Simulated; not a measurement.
# Ge2O4As, a composed functional: a self-consistent calculation at fixed positions

Program: an electronic-structure code (development build), plane waves with its own PAW datasets. The cell is a crystal's, with a point defect. It was generated, and needn't be a real material.

## Input

Lengths are in Å, energies in eV and positions fractional. Keys for the starting density, mixing and convergence are left out.

```yaml
crystal:
  lattice:
    - [4.719612, -0.180288, -0.035877]
    - [-0.180288, 4.847174, -0.047131]
    - [-0.023338, -0.030659, 3.088553]
  atoms:
    - { symbol: Ge, position: [0.014076, 0.916354, 0.963961] }
    - { symbol: Ge, position: [0.530469, 0.534814, 0.560394] }
    - { symbol: O, position: [0.295968, 0.321784, 0.04936] }
    - { symbol: O, position: [0.191111, 0.815975, 0.563865] }
    - { symbol: O, position: [0.694081, 0.714546, 0.023413] }
    - { symbol: O, position: [0.844169, 0.169376, 0.418075] }
    - { symbol: As, position: [0.009098, 0.510065, 0.273215] }
kpoints:
  mp_grid: { grid: [2, 2, 4], shift: [0, 0, 0] }
magnetization:
  spin_polarized: false
scf:
  occupations: { method: fermi_dirac }
hamiltonian:
  pseudopotentials: { kind: paw }
  xc: { exchange: pbe, correlation: pbe, exx: { coeff: 0.304 } }
basis:
  ecutwfc: 420
```

## Result

The hybrid ran on the mesh above. Its free energy and density were then corrected to a 4×4×6 mesh, by adding the change that a PBE run showed between the two meshes.

- Free energy: -15704.8165 eV per cell, -2243.5452 eV per atom (its zero depends on the PAW datasets)
- Valence electrons: 67
- k-points at the start of the run: 12
- Spin: not polarised

Electrons near each atom are the smooth valence density's integral over a sphere (radii in Å: Ge 1.40, O 0.95, As 1.40). The spheres may overlap, only waves up to 11 Å⁻¹ are summed, and the values aren't ionic charges.

| Atom | Electrons |
|---|---|
| Ge 1 | 15.02 |
| Ge 2 | 13.70 |
| O 3 | 5.80 |
| O 4 | 6.09 |
| O 5 | 6.04 |
| O 6 | 5.75 |
| As 7 | 15.71 |

Long-wave Fourier components of the smooth valence density, as its integral over the cell times exp(-iG·r), in electrons:

| h k l | d, Å | Re | Im |
|---|---|---|---|
| 0 1 0 | 4.836 | -12.5 | 9.76 |
| 1 0 0 | 4.709 | 14.0 | -0.10 |
| 1 -1 0 | 3.509 | 11.7 | -3.65 |
| 1 1 0 | 3.253 | 9.58 | 1.58 |
| 0 0 1 | 3.088 | -0.36 | -6.82 |
| 0 1 -1 | 2.627 | 15.9 | -4.98 |
| 1 0 -1 | 2.602 | 7.95 | 8.38 |
| 0 1 1 | 2.579 | 6.11 | 10.4 |
| 1 0 1 | 2.563 | 11.0 | -11.7 |
| 0 2 0 | 2.418 | 9.94 | 3.36 |
| 2 0 0 | 2.355 | 14.1 | -5.05 |
| 1 -1 1 | 2.321 | 14.6 | 6.69 |
| 1 -1 -1 | 2.315 | 7.12 | -14.8 |
| 1 1 -1 | 2.268 | -12.4 | -5.98 |

This state isn't known to be the ground state.
